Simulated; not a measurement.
# HgTl2Cl5Br, PBE: a self-consistent calculation at fixed positions

Program: an electronic-structure code (development build), plane waves with its own PAW datasets. The cell is a crystal's, with a point defect. It was generated, and needn't be a real material.

## Input

Lengths are in Å, energies in eV and positions fractional. Keys for the starting density, mixing and convergence are left out.

```yaml
crystal:
  lattice:
    - [-0.01757, 5.010225, 5.294093]
    - [5.084659, 0.067081, 5.209442]
    - [5.158422, 4.999337, -0.006682]
  atoms:
    - { symbol: Hg, position: [0.981014, 0.999451, 0.011301] }
    - { symbol: Tl, position: [0.254189, 0.24934, 0.246015] }
    - { symbol: Tl, position: [0.7563, 0.739962, 0.757898] }
    - { symbol: Cl, position: [0.774739, 0.237924, 0.233433] }
    - { symbol: Cl, position: [0.215444, 0.756599, 0.250543] }
    - { symbol: Cl, position: [0.217766, 0.755078, 0.777383] }
    - { symbol: Cl, position: [0.770055, 0.22284, 0.779995] }
    - { symbol: Br, position: [0.211923, 0.264587, 0.754131] }
    - { symbol: Cl, position: [0.761941, 0.74844, 0.238824] }
kpoints:
  mp_grid: { grid: [3, 3, 3], shift: [0.5, 0.0, 0.5] }
magnetization:
  spin_polarized: false
scf:
  occupations: { method: fermi_dirac }
  lower_state_search: "off"
hamiltonian:
  pseudopotentials: { kind: paw }
  xc: pbe
total_charge: -1
basis:
  ecutwfc: 420
```

## Result

- Free energy: -44882.2083 eV per cell, -4986.9120 eV per atom (its zero depends on the PAW datasets)
- Energy extrapolated to zero smearing: -44882.1347 eV per cell
- Valence electrons: 89
- k-points at the start of the run: 14
- Spin: not polarised

Electrons near each atom are the smooth valence density's integral over a sphere (radii in Å: Hg 1.40, Tl 1.40, Cl 1.28, Br 1.40). The spheres may overlap, only waves up to 11 Å⁻¹ are summed, and the values aren't ionic charges.

| Atom | Electrons |
|---|---|
| Hg 1 | 19.03 |
| Tl 2 | 11.09 |
| Tl 3 | 11.10 |
| Cl 4 | 6.27 |
| Cl 5 | 6.25 |
| Cl 6 | 6.23 |
| Cl 7 | 6.36 |
| Br 8 | 6.12 |
| Cl 9 | 6.24 |

Long-wave Fourier components of the smooth valence density, as its integral over the cell times exp(-iG·r), in electrons:

| h k l | d, Å | Re | Im |
|---|---|---|---|
| 1 0 0 | 5.947 | 23.3 | 2.64 |
| 0 0 1 | 5.932 | 21.4 | -1.69 |
| 1 1 1 | 5.925 | 19.7 | 1.27 |
| 0 1 0 | 5.820 | 17.9 | 0.51 |
| 1 1 0 | 5.254 | 7.83 | 3.37 |
| 0 1 1 | 5.130 | 7.45 | -1.93 |
| 1 0 1 | 4.971 | 7.67 | 3.16 |
| 1 0 -1 | 3.703 | 22.7 | 2.74 |
| 2 1 1 | 3.639 | 22.7 | 0.42 |
| 1 2 1 | 3.638 | 22.1 | 1.34 |
| 1 1 2 | 3.590 | 21.3 | 0.92 |
| 0 1 -1 | 3.583 | 22.2 | 1.41 |
| 1 -1 0 | 3.550 | 21.1 | 1.55 |
| 2 1 0 | 3.171 | 15.1 | 2.69 |

This state isn't known to be the ground state.
